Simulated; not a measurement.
# Li4Co2Sn2S8, a composed functional: a self-consistent calculation at fixed positions

Program: an electronic-structure code (development build), plane waves with its own PAW datasets. The cell matches entry 4342512 of the Crystallography Open Database, at 1.017 times its volume per atom.

## Input

Lengths are in Å, energies in eV and positions fractional. Keys for the starting density, mixing and convergence are left out.

```yaml
crystal:
  lattice:
    - [6.378637, 0.0, 0.0]
    - [0.0, 6.755933, 0.0]
    - [0.001669, 0.0, 7.98476]
  atoms:
    - { symbol: Li, position: [0.296, 0.1626, 0.447] }
    - { symbol: Li, position: [0.796, 0.8374, 0.947] }
    - { symbol: Li, position: [0.308, 0.66, 0.207] }
    - { symbol: Li, position: [0.808, 0.34, 0.707] }
    - { symbol: Co, position: [0.7995, 0.32729, 0.2065] }
    - { symbol: Co, position: [0.2995, 0.67271, 0.7065] }
    - { symbol: Sn, position: [0.29901, 0.17253, 0.95221] }
    - { symbol: Sn, position: [0.79901, 0.82747, 0.45221] }
    - { symbol: S, position: [0.4287, 0.3297, 0.1985] }
    - { symbol: S, position: [0.9287, 0.6703, 0.6985] }
    - { symbol: S, position: [0.9231, 0.183, 0.9564] }
    - { symbol: S, position: [0.4231, 0.817, 0.4564] }
    - { symbol: S, position: [0.4177, 0.837, 0.9502] }
    - { symbol: S, position: [0.9177, 0.163, 0.4502] }
    - { symbol: S, position: [0.424, 0.342, 0.7082] }
    - { symbol: S, position: [0.924, 0.658, 0.2082] }
kpoints:
  mp_grid: { grid: [3, 3, 3], shift: [0.0, 0.5, 0.0] }
magnetization:
  spin_polarized: false
scf:
  occupations: { method: fermi_dirac }
  lower_state_search: "off"
hamiltonian:
  pseudopotentials: { kind: paw }
  xc: { exchange: { slater: 0.64, pbe: 0.36 }, correlation: lyp }
basis:
  ecutwfc: 420
```

## Result

- Free energy: -29704.0059 eV per cell, -1856.5004 eV per atom (its zero depends on the PAW datasets)
- Energy extrapolated to zero smearing: -29703.6341 eV per cell
- Valence electrons: 122
- k-points at the start of the run: 10
- Spin: not polarised

Electrons near each atom are the smooth valence density's integral over a sphere (radii in Å: Li 1.40, Co 1.39, Sn 1.40, S 1.32). The spheres may overlap, only waves up to 11 Å⁻¹ are summed, and the values aren't ionic charges.

| Atom | Electrons |
|---|---|
| Li 1 | 2.81 |
| Li 2 | 2.81 |
| Li 3 | 2.93 |
| Li 4 | 2.93 |
| Co 5 | 16.41 |
| Co 6 | 16.41 |
| Sn 7 | 12.45 |
| Sn 8 | 12.45 |
| S 9 | 5.34 |
| S 10 | 5.34 |
| S 11 | 5.33 |
| S 12 | 5.33 |
| S 13 | 5.32 |
| S 14 | 5.32 |
| S 15 | 5.31 |
| S 16 | 5.31 |

Long-wave Fourier components of the smooth valence density, as its integral over the cell times exp(-iG·r), in electrons:

| h k l | d, Å | Re | Im |
|---|---|---|---|
| 0 1 0 | 6.756 | -4.47 | 0.00 |
| 0 1 1 | 5.157 | -17.7 | -22.3 |
| 0 1 -1 | 5.157 | 17.7 | -22.3 |
| 1 0 1 | 4.984 | 25.1 | -18.6 |
| 1 0 -1 | 4.983 | -31.8 | -0.58 |
| 1 1 0 | 4.638 | 7.41 | -2.68 |
| 1 -1 0 | 4.638 | -7.41 | 2.68 |
| 1 1 1 | 4.011 | -11.6 | -7.08 |
| 1 -1 1 | 4.011 | -11.6 | -7.08 |
| 1 1 -1 | 4.010 | 4.82 | -12.3 |
| 1 -1 -1 | 4.010 | 4.82 | -12.3 |
| 0 0 2 | 3.992 | -8.19 | -3.09 |
| 0 1 2 | 3.437 | 31.5 | 20.6 |
| 0 1 -2 | 3.437 | 31.5 | -20.6 |

This state isn't known to be the ground state.
